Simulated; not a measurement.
# As2Li2Be2NIn3, PBE: a self-consistent calculation at fixed positions

Program: an electronic-structure code (development build), plane waves with its own PAW datasets. The cell is a stack of two films. It was generated, and needn't be a real material.

## Input

Lengths are in Å, energies in eV and positions fractional. Keys for the starting density, mixing and convergence are left out.

```yaml
crystal:
  lattice:
    - [6.179929, -0.002697, 0.118297]
    - [-0.00177, 4.116345, -0.079965]
    - [0.139469, -0.143639, 7.564491]
  atoms:
    - { symbol: As, position: [0.423669, 0.4484, 0.110815] }
    - { symbol: As, position: [0.855388, 0.009375, 0.319982] }
    - { symbol: Li, position: [0.963664, 0.434998, 0.10251] }
    - { symbol: Li, position: [0.246252, 0.062079, 0.319884] }
    - { symbol: Be, position: [0.654275, 0.456761, 0.326563] }
    - { symbol: Be, position: [0.632441, 0.911687, 0.116948] }
    - { symbol: "N", position: [0.317389, 0.944519, 0.86984] }
    - { symbol: In, position: [0.475166, 0.991027, 0.571591] }
    - { symbol: In, position: [0.313772, 0.451152, 0.850116] }
    - { symbol: In, position: [0.066, 0.904669, 0.616737] }
kpoints:
  mp_grid: { grid: [3, 5, 3], shift: [0.5, 0.5, 0.0] }
magnetization:
  spin_polarized: false
scf:
  occupations: { method: fermi_dirac }
  lower_state_search: "off"
hamiltonian:
  pseudopotentials: { kind: paw }
  xc: pbe
basis:
  ecutwfc: 420
```

## Result

- Free energy: -27477.8778 eV per cell, -2747.7878 eV per atom (its zero depends on the PAW datasets)
- Energy extrapolated to zero smearing: -27477.8168 eV per cell
- Valence electrons: 84
- k-points at the start of the run: 23
- Spin: not polarised

Electrons near each atom are the smooth valence density's integral over a sphere (radii in Å: As 1.40, Li 1.40, Be 1.31, N 1.02, In 1.40). The spheres may overlap, only waves up to 11 Å⁻¹ are summed, and the values aren't ionic charges.

| Atom | Electrons |
|---|---|
| As 1 | 14.63 |
| As 2 | 14.34 |
| Li 3 | 2.63 |
| Li 4 | 3.05 |
| Be 5 | 1.85 |
| Be 6 | 1.84 |
| N 7 | 4.76 |
| In 8 | 11.56 |
| In 9 | 12.11 |
| In 10 | 11.53 |

Long-wave Fourier components of the smooth valence density, as its integral over the cell times exp(-iG·r), in electrons:

| h k l | d, Å | Re | Im |
|---|---|---|---|
| 0 0 1 | 7.556 | -2.95 | -2.29 |
| 1 0 0 | 6.177 | -10.1 | -16.0 |
| 1 0 1 | 4.873 | 7.03 | -13.6 |
| 1 0 -1 | 4.697 | -30.4 | -8.06 |
| 0 1 0 | 4.114 | 12.8 | -1.52 |
| 0 0 2 | 3.778 | -3.01 | -6.51 |
| 0 1 -1 | 3.673 | -23.7 | -7.98 |
| 0 1 1 | 3.556 | -35.9 | -6.19 |
| 1 1 0 | 3.424 | 13.1 | 17.1 |
| 1 -1 0 | 3.424 | 14.9 | 4.81 |
| 1 0 2 | 3.278 | -11.6 | 3.12 |
| 1 -1 1 | 3.182 | 18.1 | -3.26 |
| 1 0 -2 | 3.170 | -5.19 | -10.9 |
| 1 1 -1 | 3.132 | -2.88 | 12.3 |

This state isn't known to be the ground state.
